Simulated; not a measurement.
# Be2Li2Si2, r2SCAN: a self-consistent calculation at fixed positions

Program: an electronic-structure code (development build), plane waves with its own PAW datasets. The cell is a known structure type with other elements put in, at an estimated volume. It was generated, and needn't be a real material.

## Input

Lengths are in Å, energies in eV and positions fractional. Keys for the starting density, mixing and convergence are left out.

```yaml
crystal:
  lattice:
    - [3.749628, 0.0, 0.0]
    - [-1.874814, 3.247273, 0.0]
    - [0.0, 0.0, 6.08299]
  atoms:
    - { symbol: Be, position: [0.3333, 0.6667, 0.0] }
    - { symbol: Be, position: [0.6666, 0.3333, 0.5] }
    - { symbol: Li, position: [0.0, 0.0, 0.159] }
    - { symbol: Li, position: [0.0, 0.0, 0.659] }
    - { symbol: Si, position: [0.3333, 0.6667, 0.391] }
    - { symbol: Si, position: [0.6666, 0.3333, 0.891] }
kpoints:
  mp_grid: { grid: [6, 6, 3], shift: [0.0, 0.0, 0.0] }
magnetization:
  spin_polarized: false
scf:
  occupations: { method: fermi_dirac }
  lower_state_search: "off"
hamiltonian:
  pseudopotentials: { kind: paw }
  xc: r2scan
basis:
  ecutwfc: 500
```

## Result

- Free energy: -1874.6890 eV per cell, -312.4482 eV per atom (its zero depends on the PAW datasets)
- Energy extrapolated to zero smearing: -1874.6507 eV per cell
- Valence electrons: 18
- k-points at the start of the run: 34
- Spin: not polarised

Electrons near each atom are the smooth valence density's integral over a sphere (radii in Å: Be 1.31, Li 1.40, Si 1.40). The spheres may overlap, only waves up to 11 Å⁻¹ are summed, and the values aren't ionic charges.

| Atom | Electrons |
|---|---|
| Be 1 | 2.15 |
| Be 2 | 2.15 |
| Li 3 | 3.12 |
| Li 4 | 3.12 |
| Si 5 | 3.43 |
| Si 6 | 3.43 |

Long-wave Fourier components of the smooth valence density, as its integral over the cell times exp(-iG·r), in electrons:

| h k l | d, Å | Re | Im |
|---|---|---|---|
| 1 0 0 | 3.247 | 1.86 | 0.00 |
| 1 -1 0 | 3.247 | 1.86 | 0.00 |
| 0 1 0 | 3.247 | 1.86 | 0.00 |
| 0 0 2 | 3.042 | 0.22 | -1.25 |
| 1 0 1 | 2.865 | -1.03 | 0.33 |
| 1 0 -1 | 2.865 | 1.03 | 0.33 |
| 1 -1 1 | 2.865 | 1.03 | -0.33 |
| 1 -1 -1 | 2.865 | -1.03 | -0.33 |
| 0 1 1 | 2.865 | 1.03 | -0.33 |
| 0 1 -1 | 2.865 | -1.03 | -0.33 |
| 1 0 2 | 2.220 | -1.47 | -3.06 |
| 1 0 -2 | 2.220 | -1.47 | 3.06 |
| 1 -1 2 | 2.220 | -1.47 | -3.06 |
| 1 -1 -2 | 2.220 | -1.47 | 3.06 |

This state isn't known to be the ground state.
